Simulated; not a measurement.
# Tm8, a composed functional: a self-consistent calculation at fixed positions

Program: an electronic-structure code (development build), plane waves with its own PAW datasets. The cell is strained, with displaced atoms. It was generated, and needn't be a real material.

## Input

Lengths are in Å, energies in eV and positions fractional. Keys for the starting density, mixing and convergence are left out.

```yaml
crystal:
  lattice:
    - [1.849415, 3.252609, -5.488378]
    - [-3.500616, 6.260843, -0.07156]
    - [1.695269, 3.033676, 5.318794]
  atoms:
    - { symbol: Tm, position: [0.029999, 0.141949, 0.287465] }
    - { symbol: Tm, position: [0.026374, 0.671981, 0.273156] }
    - { symbol: Tm, position: [0.576008, 0.150744, 0.794474] }
    - { symbol: Tm, position: [0.523349, 0.686687, 0.78897] }
    - { symbol: Tm, position: [0.451214, 0.299757, 0.207635] }
    - { symbol: Tm, position: [0.451781, 0.836919, 0.212956] }
    - { symbol: Tm, position: [0.968935, 0.325737, 0.721135] }
    - { symbol: Tm, position: [0.988482, 0.835663, 0.710084] }
kpoints:
  mp_grid: { grid: [4, 3, 4], shift: [0.5, 0.5, 0.5] }
magnetization:
  spin_polarized: false
scf:
  occupations: { method: fermi_dirac, width: 0.0963 }
  lower_state_search: "off"
hamiltonian:
  pseudopotentials: { kind: paw }
  xc:
    exchange: { pbe: { weight: 1.0, kappa: 0.931, mu: 0.2196 } }
    correlation: { pbe: { weight: 1.0, beta: 0.0697 } }
basis:
  ecutwfc: 420
```

## Result

- Free energy: -103303.6608 eV per cell, -12912.9576 eV per atom (its zero depends on the PAW datasets)
- Energy extrapolated to zero smearing: -103302.3361 eV per cell
- Valence electrons: 184
- k-points at the start of the run: 24
- Spin: not polarised

Electrons near each atom are the smooth valence density's integral over a sphere (radii in Å: Tm 1.40). The spheres may overlap, only waves up to 11 Å⁻¹ are summed, and the values aren't ionic charges.

| Atom | Electrons |
|---|---|
| Tm 1 | 20.97 |
| Tm 2 | 20.92 |
| Tm 3 | 20.94 |
| Tm 4 | 20.93 |
| Tm 5 | 20.92 |
| Tm 6 | 20.93 |
| Tm 7 | 20.92 |
| Tm 8 | 20.98 |

Long-wave Fourier components of the smooth valence density, as its integral over the cell times exp(-iG·r), in electrons:

| h k l | d, Å | Re | Im |
|---|---|---|---|
| 0 1 0 | 6.124 | 12.8 | 1.80 |
| 1 1 0 | 5.517 | 3.91 | 0.97 |
| 1 0 0 | 5.452 | 3.26 | -1.63 |
| 1 0 -1 | 5.399 | 0.38 | -0.13 |
| 0 1 1 | 5.332 | -1.18 | -3.50 |
| 0 0 1 | 5.251 | 4.09 | -0.32 |
| 1 -1 -1 | 4.060 | 7.49 | 7.77 |
| 1 1 -1 | 4.040 | -6.00 | -4.60 |
| 1 1 1 | 3.604 | 0.14 | 7.71 |
| 1 2 0 | 3.422 | 14.0 | 2.70 |
| 0 2 1 | 3.382 | -10.3 | -2.05 |
| 1 -1 0 | 3.376 | -7.38 | 1.12 |
| 0 1 -1 | 3.321 | 0.40 | 1.15 |
| 2 1 -1 | 3.176 | -4.97 | 7.72 |

This state isn't known to be the ground state.
